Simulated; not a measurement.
# In2Te4K2, r2SCAN: a self-consistent calculation at fixed positions

Program: an electronic-structure code (development build), plane waves with its own PAW datasets. The cell is strained, with displaced atoms. It was generated, and needn't be a real material.

## Input

Lengths are in Å, energies in eV and positions fractional. Keys for the starting density, mixing and convergence are left out.

```yaml
crystal:
  lattice:
    - [-4.025656, 4.214056, 3.583357]
    - [4.155037, -4.114543, 3.617793]
    - [4.109265, 4.198152, -3.468627]
  atoms:
    - { symbol: In, position: [0.750836, 0.249317, 0.472812] }
    - { symbol: In, position: [0.284687, 0.795552, 0.520836] }
    - { symbol: Te, position: [0.693386, 0.152304, 0.898926] }
    - { symbol: Te, position: [0.177337, 0.253397, 0.430264] }
    - { symbol: Te, position: [0.358141, 0.868402, 0.194814] }
    - { symbol: Te, position: [0.768292, 0.656877, 0.491974] }
    - { symbol: K, position: [0.246641, 0.248669, 0.058722] }
    - { symbol: K, position: [0.722833, 0.65292, 0.984455] }
kpoints:
  mp_grid: { grid: [3, 3, 3], shift: [0.0, 0.5, 0.5] }
magnetization:
  spin_polarized: false
scf:
  occupations: { method: gaussian, width: 0.173 }
  lower_state_search: "off"
hamiltonian:
  pseudopotentials: { kind: paw }
  xc: r2scan
basis:
  ecutwfc: 500
```

## Result

- Free energy: -42291.6460 eV per cell, -5286.4557 eV per atom (its zero depends on the PAW datasets)
- Energy extrapolated to zero smearing: -42291.6460 eV per cell
- Valence electrons: 108
- k-points at the start of the run: 14
- Spin: not polarised

Electrons near each atom are the smooth valence density's integral over a sphere (radii in Å: In 1.40, Te 1.40, K 1.40). The spheres may overlap, only waves up to 11 Å⁻¹ are summed, and the values aren't ionic charges.

| Atom | Electrons |
|---|---|
| In 1 | 11.51 |
| In 2 | 11.45 |
| Te 3 | 14.17 |
| Te 4 | 14.17 |
| Te 5 | 14.38 |
| Te 6 | 14.15 |
| K 7 | 7.98 |
| K 8 | 7.86 |

Long-wave Fourier components of the smooth valence density, as the integral over the cell of the density times exp(-iG·r), in electrons:

| h k l | d, Å | Re | Im |
|---|---|---|---|
| 0 0 1 | 5.950 | -17.8 | -13.6 |
| 1 -1 0 | 5.836 | -11.9 | -3.57 |
| 1 0 0 | 5.541 | -8.95 | 3.61 |
| 0 1 0 | 5.524 | 8.09 | -5.16 |
| 0 1 -1 | 5.396 | 5.56 | -1.49 |
| 1 0 -1 | 5.332 | 9.33 | 2.30 |
| 1 -1 1 | 4.204 | -1.82 | 0.81 |
| 1 -1 -1 | 4.130 | -1.44 | 4.75 |
| 1 1 -1 | 3.598 | 15.5 | 4.55 |
| 1 0 1 | 3.401 | -26.7 | 5.06 |
| 0 1 1 | 3.377 | 11.1 | -6.54 |
| 2 -1 0 | 3.314 | 25.4 | -1.13 |
| 1 -2 0 | 3.302 | -37.5 | 8.91 |
| 1 -2 1 | 3.293 | 17.7 | -1.20 |

This state isn't known to be the ground state.
